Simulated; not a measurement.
# F6Rb2Fe, PBE +U: a self-consistent calculation at fixed positions

Program: an electronic-structure code (development build), plane waves with its own PAW datasets. The cell is a known structure type with other elements put in, then strained and with its atoms displaced. It was generated, and needn't be a real material.

## Input

Lengths are in Å, energies in eV and positions fractional. Keys for the starting density, mixing and convergence are left out.

```yaml
crystal:
  lattice:
    - [-0.002215, 4.289876, 4.284017]
    - [4.288333, 0.001662, 4.28014]
    - [4.286197, 4.283863, 0.003798]
  atoms:
    - { symbol: F, position: [0.81103, 0.162919, 0.194288] }
    - { symbol: F, position: [0.205068, 0.8103, 0.171242] }
    - { symbol: F, position: [0.216063, 0.782471, 0.796402] }
    - { symbol: F, position: [0.837882, 0.180387, 0.768945] }
    - { symbol: F, position: [0.17032, 0.163134, 0.832155] }
    - { symbol: F, position: [0.78911, 0.819251, 0.212398] }
    - { symbol: Rb, position: [0.25921, 0.275318, 0.233224] }
    - { symbol: Rb, position: [0.753998, 0.743015, 0.764925] }
    - { symbol: Fe, position: [0.966741, 0.028059, 0.982388] }
kpoints:
  mp_grid: { grid: [4, 4, 4], shift: [0.5, 0.5, 0.5] }
magnetization:
  spin_polarized: true
scf:
  occupations: { method: methfessel_paxton, width: 0.0991 }
hamiltonian:
  pseudopotentials: { kind: paw }
  xc: pbe
  hubbard:
    projectors: all-electron-ortho-atomic
    sites: [{ species: Fe, l: d, u_eff: 1.52 }]
    double_counting: amf
basis:
  ecutwfc: 420
```

## Result

- Free energy: -15864.4926 eV per cell, -1762.7214 eV per atom (its zero depends on the PAW datasets)
- Energy extrapolated to zero smearing: -15864.4926 eV per cell
- Valence electrons: 76
- k-points at the start of the run: 32
- Spin: collinear
- Total spin moment of the cell: about 2.0 μB

Electrons near each atom are the smooth valence density's integral over a sphere (radii in Å: F 0.96, Rb 1.40, Fe 1.40). The spheres may overlap, only waves up to 11 Å⁻¹ are summed, and the values aren't ionic charges. The spin moments are the program's own, from other spheres that don't overlap.

| Atom | Electrons | Spin moment, μB |
|---|---|---|
| F 1 | 7.02 | 0.06 |
| F 2 | 6.75 | 0.01 |
| F 3 | 6.73 | 0.02 |
| F 4 | 7.03 | 0.11 |
| F 5 | 7.12 | 0.07 |
| F 6 | 6.83 | 0.06 |
| Rb 7 | 7.45 | 0.00 |
| Rb 8 | 7.44 | 0.00 |
| Fe 9 | 22.77 | 1.25 |

Eigenvalues of the Hubbard occupation matrices (spin up; spin down):

- Fe 9 3d: 0.38 0.40 0.99 0.99 0.99; 0.25 0.27 0.36 0.39 0.99

Long-wave Fourier components of the smooth valence density, as its integral over the cell times exp(-iG·r), in electrons:

| h k l | d, Å | Re | Im |
|---|---|---|---|
| 1 0 0 | 4.952 | 26.7 | 2.18 |
| 1 1 1 | 4.949 | 28.7 | 3.13 |
| 0 1 0 | 4.946 | 27.9 | -0.67 |
| 0 0 1 | 4.943 | 27.4 | 1.59 |
| 0 1 1 | 4.288 | 16.3 | -0.53 |
| 1 0 1 | 4.286 | 16.4 | 3.12 |
| 1 1 0 | 4.280 | 18.3 | -0.13 |
| 1 -1 0 | 3.033 | 14.0 | 8.55 |
| 2 1 1 | 3.031 | 14.5 | 2.27 |
| 1 1 2 | 3.030 | 13.3 | -2.58 |
| 1 0 -1 | 3.030 | 13.2 | -3.89 |
| 1 2 1 | 3.029 | 16.6 | -3.23 |
| 0 1 -1 | 3.026 | 14.7 | -2.18 |
| 1 -1 -1 | 2.587 | 8.99 | 4.00 |

This state isn't known to be the ground state.
